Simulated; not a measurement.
# ScBi2Mg2, r2SCAN: a self-consistent calculation at fixed positions

Program: an electronic-structure code (development build), plane waves with its own PAW datasets. The cell is a known structure type with other elements put in, then strained and with its atoms displaced. It was generated, and needn't be a real material.

## Input

Lengths are in Å, energies in eV and positions fractional. Keys for the starting density, mixing and convergence are left out.

```yaml
crystal:
  lattice:
    - [2.417952, 4.088409, 0.049256]
    - [-2.253296, 3.993345, 0.049692]
    - [-0.000707, 0.09242, 7.471796]
  atoms:
    - { symbol: Sc, position: [0.033837, 0.934999, 0.001853] }
    - { symbol: Bi, position: [0.680281, 0.633929, 0.266071] }
    - { symbol: Bi, position: [0.352572, 0.347109, 0.736023] }
    - { symbol: Mg, position: [0.639845, 0.685141, 0.655554] }
    - { symbol: Mg, position: [0.314923, 0.364313, 0.359055] }
kpoints:
  mp_grid: { grid: [5, 5, 3], shift: [0.5, 0.0, 0.0] }
magnetization:
  spin_polarized: false
scf:
  occupations: { method: fermi_dirac }
  lower_state_search: "off"
hamiltonian:
  pseudopotentials: { kind: paw }
  xc: r2scan
basis:
  ecutwfc: 500
```

## Result

- Free energy: -30816.6583 eV per cell, -6163.3317 eV per atom (its zero depends on the PAW datasets)
- Energy extrapolated to zero smearing: -30816.6130 eV per cell
- Valence electrons: 61
- k-points at the start of the run: 38
- Spin: not polarised

Electrons near each atom are the smooth valence density's integral over a sphere (radii in Å: Sc 1.40, Bi 1.40, Mg 1.40). The spheres may overlap, only waves up to 11 Å⁻¹ are summed, and the values aren't ionic charges.

| Atom | Electrons |
|---|---|
| Sc 1 | 9.23 |
| Bi 2 | 13.10 |
| Bi 3 | 13.15 |
| Mg 4 | 9.01 |
| Mg 5 | 8.99 |

Long-wave Fourier components of the smooth valence density, as its integral over the cell times exp(-iG·r), in electrons:

| h k l | d, Å | Re | Im |
|---|---|---|---|
| 0 0 1 | 7.470 | -3.75 | 0.40 |
| 1 0 0 | 4.115 | -11.4 | -1.72 |
| 1 1 0 | 4.037 | -6.74 | 1.93 |
| 0 1 0 | 3.972 | -14.0 | 3.60 |
| 0 0 2 | 3.735 | -16.4 | 0.49 |
| 1 0 1 | 3.622 | 18.4 | -4.07 |
| 1 1 1 | 3.589 | 4.91 | 1.31 |
| 1 0 -1 | 3.586 | 6.66 | 2.87 |
| 0 1 1 | 3.526 | 16.8 | 4.70 |
| 1 1 -1 | 3.516 | 17.9 | 0.58 |
| 0 1 -1 | 3.489 | 7.95 | 0.38 |
| 1 0 2 | 2.782 | 23.8 | -1.24 |
| 1 1 2 | 2.776 | 3.37 | 1.63 |
| 1 0 -2 | 2.750 | 6.40 | -4.05 |

This state isn't known to be the ground state.
